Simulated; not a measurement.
# LaPd2, PBE: a self-consistent calculation at fixed positions

Program: an electronic-structure code (development build), plane waves with its own PAW datasets. The cell is a known structure type with other elements put in, at an estimated volume. It was generated, and needn't be a real material.

## Input

Lengths are in Å, energies in eV and positions fractional. Keys for the starting density, mixing and convergence are left out.

```yaml
crystal:
  lattice:
    - [0.0, 3.111957, 3.111957]
    - [3.111957, 0.0, 3.111957]
    - [3.111957, 3.111957, 0.0]
  atoms:
    - { symbol: La, position: [0.0, 0.0, 0.0] }
    - { symbol: Pd, position: [0.25, 0.25, 0.25] }
    - { symbol: Pd, position: [0.75, 0.75, 0.75] }
kpoints:
  mp_grid: { grid: [5, 5, 5], shift: [0.0, 0.0, 0.0] }
magnetization:
  spin_polarized: false
scf:
  occupations: { method: fermi_dirac }
  lower_state_search: "off"
hamiltonian:
  pseudopotentials: { kind: paw }
  xc: pbe
basis:
  ecutwfc: 420
```

## Result

- Free energy: -20195.5077 eV per cell, -6731.8359 eV per atom (its zero depends on the PAW datasets)
- Energy extrapolated to zero smearing: -20195.4667 eV per cell
- Valence electrons: 47
- k-points at the start of the run: 10
- Spin: not polarised

Electrons near each atom are the smooth valence density's integral over a sphere (radii in Å: La 1.40, Pd 1.40). The spheres may overlap, only waves up to 11 Å⁻¹ are summed, and the values aren't ionic charges.

| Atom | Electrons |
|---|---|
| La 1 | 8.73 |
| Pd 2 | 17.48 |
| Pd 3 | 17.48 |

Long-wave Fourier components of the smooth valence density, as its integral over the cell times exp(-iG·r), in electrons:

| h k l | d, Å | Re | Im |
|---|---|---|---|
| 0 0 1 | 3.593 | 5.26 | 0.00 |
| 0 1 0 | 3.593 | 5.26 | 0.00 |
| 1 0 0 | 3.593 | 5.26 | 0.00 |
| 1 1 1 | 3.593 | 5.26 | 0.00 |
| 0 1 1 | 3.112 | -19.6 | 0.00 |
| 1 0 1 | 3.112 | -19.6 | 0.00 |
| 1 1 0 | 3.112 | -19.6 | 0.00 |
| 0 1 -1 | 2.200 | 18.9 | 0.00 |
| 1 0 -1 | 2.200 | 18.9 | 0.00 |
| 1 1 2 | 2.200 | 18.9 | 0.00 |
| 1 2 1 | 2.200 | 18.9 | 0.00 |
| 1 -1 0 | 2.200 | 18.9 | 0.00 |
| 2 1 1 | 2.200 | 18.9 | 0.00 |
| 0 1 2 | 1.877 | 0.99 | 0.00 |

This state isn't known to be the ground state.
